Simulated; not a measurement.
# Cd2Cl2O2H2, a composed functional: a self-consistent calculation at fixed positions

Program: an electronic-structure code (development build), plane waves with its own PAW datasets. The cell is strained, with displaced atoms. It was generated, and needn't be a real material.

## Input

Lengths are in Å, energies in eV and positions fractional. Keys for the starting density, mixing and convergence are left out.

```yaml
crystal:
  lattice:
    - [1.829949, 3.118059, -0.107114]
    - [-1.956774, 3.191281, -0.044938]
    - [-0.174466, -0.246332, 10.243552]
  atoms:
    - { symbol: Cd, position: [0.334883, 0.331418, 0.996455] }
    - { symbol: Cd, position: [0.669176, 0.663792, 0.499192] }
    - { symbol: Cl, position: [0.332815, 0.335538, 0.337278] }
    - { symbol: Cl, position: [0.663531, 0.665553, 0.836992] }
    - { symbol: O, position: [0.005697, 0.992839, 0.102641] }
    - { symbol: O, position: [0.999381, 0.998667, 0.600162] }
    - { symbol: H, position: [0.003987, 0.005012, 0.999009] }
    - { symbol: H, position: [0.997256, 0.005421, 0.499347] }
kpoints:
  mp_grid: { grid: [4, 4, 1], shift: [0, 0, 0] }
magnetization:
  spin_polarized: false
scf:
  occupations: { method: fermi_dirac }
hamiltonian:
  pseudopotentials: { kind: paw }
  xc:
    exchange: pbe
    correlation: pbe
    exx: { coeff: 0.218, omega: 0.238 }
basis:
  ecutwfc: 420
```

## Result

The hybrid ran on the mesh above. Its free energy and density were then corrected to a 6×5×2 mesh, by adding the change that a PBE run showed between the two meshes.

- Free energy: -19842.5380 eV per cell, -2480.3172 eV per atom (its zero depends on the PAW datasets)
- Valence electrons: 68
- k-points at the start of the run: 10
- Spin: not polarised

Electrons near each atom are the smooth valence density's integral over a sphere (radii in Å: Cd 1.40, Cl 1.28, O 0.95, H 0.66). The spheres may overlap, only waves up to 11 Å⁻¹ are summed, and the values aren't ionic charges.

| Atom | Electrons |
|---|---|
| Cd 1 | 18.59 |
| Cd 2 | 18.60 |
| Cl 3 | 6.21 |
| Cl 4 | 6.21 |
| O 5 | 5.67 |
| O 6 | 5.71 |
| H 7 | 0.91 |
| H 8 | 0.96 |

Long-wave Fourier components of the smooth valence density, as its integral over the cell times exp(-iG·r), in electrons:

| h k l | d, Å | Re | Im |
|---|---|---|---|
| 0 0 1 | 10.230 | -0.07 | 0.26 |
| 0 0 2 | 5.115 | 33.6 | 0.24 |
| 0 0 3 | 3.410 | -0.24 | 0.81 |
| 0 1 0 | 3.303 | -7.70 | 0.01 |
| 1 0 0 | 3.186 | -7.30 | 0.00 |
| 1 1 0 | 3.150 | -7.12 | 0.01 |
| 0 1 1 | 3.147 | -4.70 | -20.5 |
| 0 1 -1 | 3.139 | 5.33 | -20.2 |
| 1 0 -1 | 3.090 | 4.75 | -20.4 |
| 1 1 -1 | 3.053 | -5.08 | 20.3 |
| 1 0 1 | 2.997 | -5.25 | -20.5 |
| 1 1 1 | 2.970 | 4.70 | 19.8 |
| 0 1 2 | 2.781 | -7.29 | -11.5 |
| 1 0 -2 | 2.773 | -8.03 | 11.4 |

This state isn't known to be the ground state.
